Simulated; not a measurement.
# Fe2F4H2, r2SCAN: a self-consistent calculation at fixed positions

Program: an electronic-structure code (development build), plane waves with its own PAW datasets. The cell is a known structure type with other elements put in, at an estimated volume. It was generated, and needn't be a real material.

## Input

Lengths are in Å, energies in eV and positions fractional. Keys for the starting density, mixing and convergence are left out.

```yaml
crystal:
  lattice:
    - [3.25658662, 0.0, 0.0]
    - [1.62829381, -6.64577029, 0.0]
    - [0.0, 0.0, -4.11157341]
  atoms:
    - { symbol: Fe, position: [0.686, 0.628, 0.75] }
    - { symbol: Fe, position: [0.314, 0.372, 0.25] }
    - { symbol: F, position: [0.2852, 0.4296, 0.7074] }
    - { symbol: F, position: [0.7148, 0.5704, 0.2074] }
    - { symbol: F, position: [0.0738, 0.8524, 0.7098] }
    - { symbol: F, position: [0.9262, 0.1476, 0.2098] }
    - { symbol: H, position: [0.005434, 0.989131, 0.59239] }
    - { symbol: H, position: [0.994566, 0.010869, 0.09239] }
kpoints:
  mp_grid: { grid: [6, 3, 5], shift: [0.0, 0.5, 0.5] }
magnetization:
  spin_polarized: true
scf:
  occupations: { method: gaussian, width: 0.0189 }
hamiltonian:
  pseudopotentials: { kind: paw }
  xc: r2scan
basis:
  ecutwfc: 500
```

## Result

- Free energy: -12238.9003 eV per cell, -1529.8625 eV per atom (its zero depends on the PAW datasets)
- Energy extrapolated to zero smearing: -12238.8998 eV per cell
- Valence electrons: 62
- k-points at the start of the run: 30
- Spin: collinear
- Total spin moment of the cell: about 6.9 μB

Electrons near each atom are the smooth valence density's integral over a sphere (radii in Å: Fe 1.40, F 0.96, H 0.66). The spheres may overlap, only waves up to 11 Å⁻¹ are summed, and the values aren't ionic charges. The spin moments are the program's own, from other spheres that don't overlap.

| Atom | Electrons | Spin moment, μB |
|---|---|---|
| Fe 1 | 15.49 | 2.90 |
| Fe 2 | 15.49 | 2.90 |
| F 3 | 6.80 | 0.09 |
| F 4 | 6.80 | 0.09 |
| F 5 | 6.81 | 0.01 |
| F 6 | 6.81 | 0.01 |
| H 7 | 0.84 | 0.00 |
| H 8 | 0.84 | 0.00 |

Long-wave Fourier components of the smooth valence density, as its integral over the cell times exp(-iG·r), in electrons:

| h k l | d, Å | Re | Im |
|---|---|---|---|
| 0 1 0 | 6.646 | -22.8 | 0.00 |
| 0 1 1 | 3.497 | -21.9 | -1.02 |
| 0 1 -1 | 3.497 | 21.9 | -1.02 |
| 0 2 0 | 3.323 | 4.23 | 0.00 |
| 1 0 0 | 3.163 | -0.78 | 0.00 |
| 1 1 0 | 3.163 | -0.78 | 0.00 |
| 1 2 0 | 2.624 | 28.5 | 0.00 |
| 1 -1 0 | 2.624 | 28.5 | 0.00 |
| 0 2 1 | 2.584 | 4.15 | -4.53 |
| 0 2 -1 | 2.584 | -4.15 | -4.53 |
| 1 0 1 | 2.507 | -5.54 | 3.67 |
| 1 0 -1 | 2.507 | 5.54 | 3.67 |
| 1 1 1 | 2.507 | 5.54 | -3.67 |
| 1 1 -1 | 2.507 | -5.54 | -3.67 |

This state isn't known to be the ground state.
